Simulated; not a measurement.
# Pd3Sc, RPBE: a self-consistent calculation at fixed positions

Program: an electronic-structure code (development build), plane waves with its own PAW datasets. The cell is strained, with displaced atoms. It was generated, and needn't be a real material.

## Input

Lengths are in Å, energies in eV and positions fractional. Keys for the starting density, mixing and convergence are left out.

```yaml
crystal:
  lattice:
    - [4.026519, -0.001997, -0.00052]
    - [-0.001997, 4.028271, 0.001855]
    - [-0.00052, 0.001855, 4.031679]
  atoms:
    - { symbol: Pd, position: [0.97303, 0.465355, 0.515237] }
    - { symbol: Pd, position: [0.459161, 0.985968, 0.476153] }
    - { symbol: Pd, position: [0.525488, 0.504136, 0.981329] }
    - { symbol: Sc, position: [0.963426, 0.032173, 0.964694] }
kpoints:
  mp_grid: { grid: [5, 5, 5], shift: [0.5, 0.5, 0.0] }
magnetization:
  spin_polarized: false
scf:
  occupations: { method: cold, width: 0.0632 }
  lower_state_search: "off"
hamiltonian:
  pseudopotentials: { kind: paw }
  xc: rpbe
basis:
  ecutwfc: 420
```

## Result

- Free energy: -23084.7869 eV per cell, -5771.1967 eV per atom (its zero depends on the PAW datasets)
- Energy extrapolated to zero smearing: -23084.7864 eV per cell
- Valence electrons: 65
- k-points at the start of the run: 63
- Spin: not polarised

Electrons near each atom are the smooth valence density's integral over a sphere (radii in Å: Pd 1.40, Sc 1.40). The spheres may overlap, only waves up to 11 Å⁻¹ are summed, and the values aren't ionic charges.

| Atom | Electrons |
|---|---|
| Pd 1 | 17.40 |
| Pd 2 | 17.35 |
| Pd 3 | 17.39 |
| Sc 4 | 9.71 |

Long-wave Fourier components of the smooth valence density, as its integral over the cell times exp(-iG·r), in electrons:

| h k l | d, Å | Re | Im |
|---|---|---|---|
| 0 0 1 | 4.032 | -6.33 | 2.63 |
| 0 1 0 | 4.028 | -6.13 | -3.03 |
| 1 0 0 | 4.027 | -6.03 | 2.84 |
| 0 1 1 | 2.851 | -4.88 | -2.18 |
| 1 0 -1 | 2.849 | -4.40 | 1.38 |
| 1 -1 0 | 2.849 | -5.65 | -0.29 |
| 1 0 1 | 2.849 | -6.63 | 6.76 |
| 0 1 -1 | 2.848 | -6.12 | 3.25 |
| 1 1 0 | 2.846 | -3.85 | -9.92 |
| 1 -1 -1 | 2.328 | 31.7 | -0.64 |
| 1 -1 1 | 2.326 | 30.5 | 4.33 |
| 1 1 1 | 2.326 | 30.4 | 7.48 |
| 1 1 -1 | 2.325 | 30.3 | 2.31 |
| 0 0 2 | 2.016 | 25.5 | 4.28 |

This state isn't known to be the ground state.
